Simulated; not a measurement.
# Sr3Sb4Li4, PBE: a self-consistent calculation at fixed positions

Program: an electronic-structure code (development build), plane waves with its own PAW datasets. The cell is a slab in vacuum. It was generated, and needn't be a real material.

## Input

Lengths are in Å, energies in eV and positions fractional. Keys for the starting density, mixing and convergence are left out.

```yaml
crystal:
  lattice:
    - [7.442401, 0.0, 0.0]
    - [-3.74884, 8.254751, 0.0]
    - [0.0, 0.0, 17.287826]
  atoms:
    - { symbol: Sr, position: [0.063642, 0.166015, 0.220137] }
    - { symbol: Sb, position: [0.337636, 0.032373, 0.096564] }
    - { symbol: Sb, position: [0.735946, 0.07339, 0.084046] }
    - { symbol: Sb, position: [0.238773, 0.515599, 0.165776] }
    - { symbol: Sb, position: [0.74971, 0.601081, 0.005159] }
    - { symbol: Sr, position: [0.6645, 0.359365, 0.197661] }
    - { symbol: Sr, position: [0.493705, 0.916825, 0.25914] }
    - { symbol: Li, position: [0.354478, 0.373518, 0.023097] }
    - { symbol: Li, position: [0.063696, 0.74007, 0.133116] }
    - { symbol: Li, position: [0.971726, 0.363258, 0.040816] }
    - { symbol: Li, position: [0.609511, 0.724802, 0.134886] }
kpoints:
  mp_grid: { grid: [3, 2, 1], shift: [0.5, 0.0, 0.0] }
magnetization:
  spin_polarized: false
scf:
  occupations: { method: fermi_dirac }
  lower_state_search: "off"
hamiltonian:
  pseudopotentials: { kind: paw }
  xc: pbe
basis:
  ecutwfc: 420
```

## Result

- Free energy: -37390.7391 eV per cell, -3399.1581 eV per atom (its zero depends on the PAW datasets)
- Energy extrapolated to zero smearing: -37390.5864 eV per cell
- Valence electrons: 102
- k-points at the start of the run: 4
- Spin: not polarised

Electrons near each atom are the smooth valence density's integral over a sphere (radii in Å: Sr 1.40, Sb 1.40, Li 1.40). The spheres may overlap, only waves up to 11 Å⁻¹ are summed, and the values aren't ionic charges.

| Atom | Electrons |
|---|---|
| Sr 1 | 8.04 |
| Sb 2 | 13.10 |
| Sb 3 | 13.12 |
| Sb 4 | 13.14 |
| Sb 5 | 12.96 |
| Sr 6 | 7.97 |
| Sr 7 | 7.98 |
| Li 8 | 2.41 |
| Li 9 | 2.57 |
| Li 10 | 2.57 |
| Li 11 | 2.61 |

Long-wave Fourier components of the smooth valence density, as its integral over the cell times exp(-iG·r), in electrons:

| h k l | d, Å | Re | Im |
|---|---|---|---|
| 0 0 1 | 17.288 | 61.2 | -62.7 |
| 0 0 2 | 8.644 | -0.64 | -53.8 |
| 0 1 0 | 8.255 | 3.10 | -7.74 |
| 0 1 1 | 7.449 | -10.8 | -9.33 |
| 0 1 -1 | 7.449 | 7.85 | 4.33 |
| 1 -1 0 | 6.793 | -8.04 | 3.56 |
| 1 0 0 | 6.776 | -10.7 | 4.59 |
| 1 -1 1 | 6.323 | 9.78 | 5.66 |
| 1 -1 -1 | 6.323 | -12.1 | -15.5 |
| 1 0 1 | 6.309 | -12.1 | 16.8 |
| 1 0 -1 | 6.309 | 2.78 | 1.67 |
| 0 1 2 | 5.970 | -12.3 | 0.96 |
| 0 1 -2 | 5.970 | 5.69 | 12.5 |
| 0 0 3 | 5.763 | -13.2 | -14.1 |

This state isn't known to be the ground state.
